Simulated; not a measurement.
# Cu2Bi2Ba2, r2SCAN with spin-orbit coupling: a self-consistent calculation at fixed positions

Program: an electronic-structure code (development build), plane waves with its own PAW datasets. The cell is strained, with displaced atoms. It was generated, and needn't be a real material.

## Input

Lengths are in Å, energies in eV and positions fractional. Keys for the starting density, mixing and convergence are left out.

```yaml
crystal:
  lattice:
    - [4.819543, -0.022688, 0.05103]
    - [-2.42942, 4.175329, 0.043207]
    - [0.101908, 0.158471, 9.557458]
  atoms:
    - { symbol: Cu, position: [0.303989, 0.67513, 0.749691] }
    - { symbol: Cu, position: [0.694852, 0.370617, 0.231859] }
    - { symbol: Bi, position: [0.356877, 0.667559, 0.273441] }
    - { symbol: Bi, position: [0.681386, 0.316745, 0.76632] }
    - { symbol: Ba, position: [0.00435, 0.952212, 0.036192] }
    - { symbol: Ba, position: [0.994209, 0.945402, 0.532419] }
kpoints:
  mp_grid: { grid: [4, 4, 2], shift: [0.5, 0.0, 0.5] }
magnetization:
  noncollinear: true
  spin_orbit: true
scf:
  occupations: { method: cold, width: 0.152 }
hamiltonian:
  pseudopotentials: { kind: paw_fr }
  xc: r2scan
basis:
  ecutwfc: 500
```

## Result

- Free energy: -49919.3836 eV per cell, -8319.8973 eV per atom (its zero depends on the PAW datasets)
- Energy extrapolated to zero smearing: -49919.3836 eV per cell
- Valence electrons: 88
- k-points at the start of the run: 16
- Spin: spinor wavefunctions, with every site's spin moment under 0.01 μB

Electrons near each atom are the smooth valence density's integral over a sphere (radii in Å: Cu 1.40, Bi 1.40, Ba 1.40). The spheres may overlap, only waves up to 11 Å⁻¹ are summed, and the values aren't ionic charges.

| Atom | Electrons |
|---|---|
| Cu 1 | 18.39 |
| Cu 2 | 18.36 |
| Bi 3 | 13.02 |
| Bi 4 | 13.05 |
| Ba 5 | 7.35 |
| Ba 6 | 7.35 |

Long-wave Fourier components of the smooth valence density, as the integral over the cell of the density times exp(-iG·r), in electrons:

| h k l | d, Å | Re | Im |
|---|---|---|---|
| 0 0 1 | 9.552 | 1.40 | 0.00 |
| 0 0 2 | 4.776 | -44.6 | -3.44 |
| 1 -1 0 | 4.188 | -19.4 | -4.30 |
| 0 1 0 | 4.162 | -18.1 | 5.66 |
| 1 0 0 | 4.152 | -11.3 | 1.35 |
| 0 1 1 | 3.863 | -8.96 | 0.62 |
| 1 0 1 | 3.858 | 13.1 | 5.52 |
| 1 -1 1 | 3.839 | -10.2 | -10.8 |
| 1 -1 -1 | 3.833 | 8.22 | 2.98 |
| 0 1 -1 | 3.770 | 7.38 | -8.14 |
| 1 0 -1 | 3.760 | -13.5 | 1.58 |
| 0 1 2 | 3.191 | 28.8 | -2.63 |
| 1 0 2 | 3.189 | 28.8 | -5.00 |
| 0 0 3 | 3.184 | -4.07 | -1.50 |

This state isn't known to be the ground state.
